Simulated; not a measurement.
# TlSc3B, a composed functional with spin-orbit coupling: a self-consistent calculation at fixed positions

Program: an electronic-structure code (development build), plane waves with its own PAW datasets. The cell is strained, with displaced atoms. It was generated, and needn't be a real material.

## Input

Lengths are in Å, energies in eV and positions fractional. Keys for the starting density, mixing and convergence are left out.

```yaml
crystal:
  lattice:
    - [4.513054, 0.019322, 0.027531]
    - [0.019322, 4.47332, -0.00505]
    - [0.027531, -0.00505, 4.514707]
  atoms:
    - { symbol: Tl, position: [0.001499, 0.000838, 0.005775] }
    - { symbol: Sc, position: [0.998118, 0.484573, 0.494312] }
    - { symbol: Sc, position: [0.495896, 0.981763, 0.514045] }
    - { symbol: Sc, position: [0.518277, 0.493829, 0.001844] }
    - { symbol: B, position: [0.484622, 0.494193, 0.499051] }
kpoints:
  mp_grid: { grid: [2, 2, 2], shift: [0, 0, 0] }
magnetization:
  noncollinear: true
  spin_orbit: true
scf:
  occupations: { method: fermi_dirac }
hamiltonian:
  pseudopotentials: { kind: paw_fr }
  xc:
    exchange: pbe
    correlation: pbe
    exx: { coeff: 0.345, omega: 0.216 }
basis:
  ecutwfc: 420
```

## Result

The hybrid ran on the mesh above. Its free energy and density were then corrected to a 4×4×4 mesh, by adding the change that a PBE run showed between the two meshes.

- Free energy: -18014.0243 eV per cell, -3602.8049 eV per atom (its zero depends on the PAW datasets)
- Valence electrons: 49
- k-points at the start of the run: 8
- Spin: spinor wavefunctions, with every site's spin moment under 0.01 μB

Electrons near each atom are the smooth valence density's integral over a sphere (radii in Å: Tl 1.40, Sc 1.40, B 1.15). The spheres may overlap, only waves up to 11 Å⁻¹ are summed, and the values aren't ionic charges.

| Atom | Electrons |
|---|---|
| Tl 1 | 11.54 |
| Sc 2 | 9.65 |
| Sc 3 | 9.66 |
| Sc 4 | 9.63 |
| B 5 | 3.19 |

Long-wave Fourier components of the smooth valence density, as its integral over the cell times exp(-iG·r), in electrons:

| h k l | d, Å | Re | Im |
|---|---|---|---|
| 0 0 1 | 4.514 | -0.94 | -0.03 |
| 1 0 0 | 4.513 | -0.90 | 0.48 |
| 0 1 0 | 4.473 | -0.97 | -0.30 |
| 1 0 1 | 3.211 | 2.72 | -0.05 |
| 1 1 0 | 3.191 | 2.71 | -2.00 |
| 0 1 -1 | 3.181 | 2.77 | -0.97 |
| 0 1 1 | 3.174 | 2.57 | 0.27 |
| 1 0 -1 | 3.172 | 2.61 | 1.92 |
| 1 -1 0 | 3.163 | 2.57 | 0.23 |
| 1 1 1 | 2.614 | 21.1 | 0.14 |
| 1 -1 1 | 2.603 | 20.9 | -2.46 |
| 1 1 -1 | 2.597 | 20.9 | 1.27 |
| 1 -1 -1 | 2.578 | 20.8 | -1.31 |
| 0 0 2 | 2.257 | 19.4 | -0.92 |

This state isn't known to be the ground state.
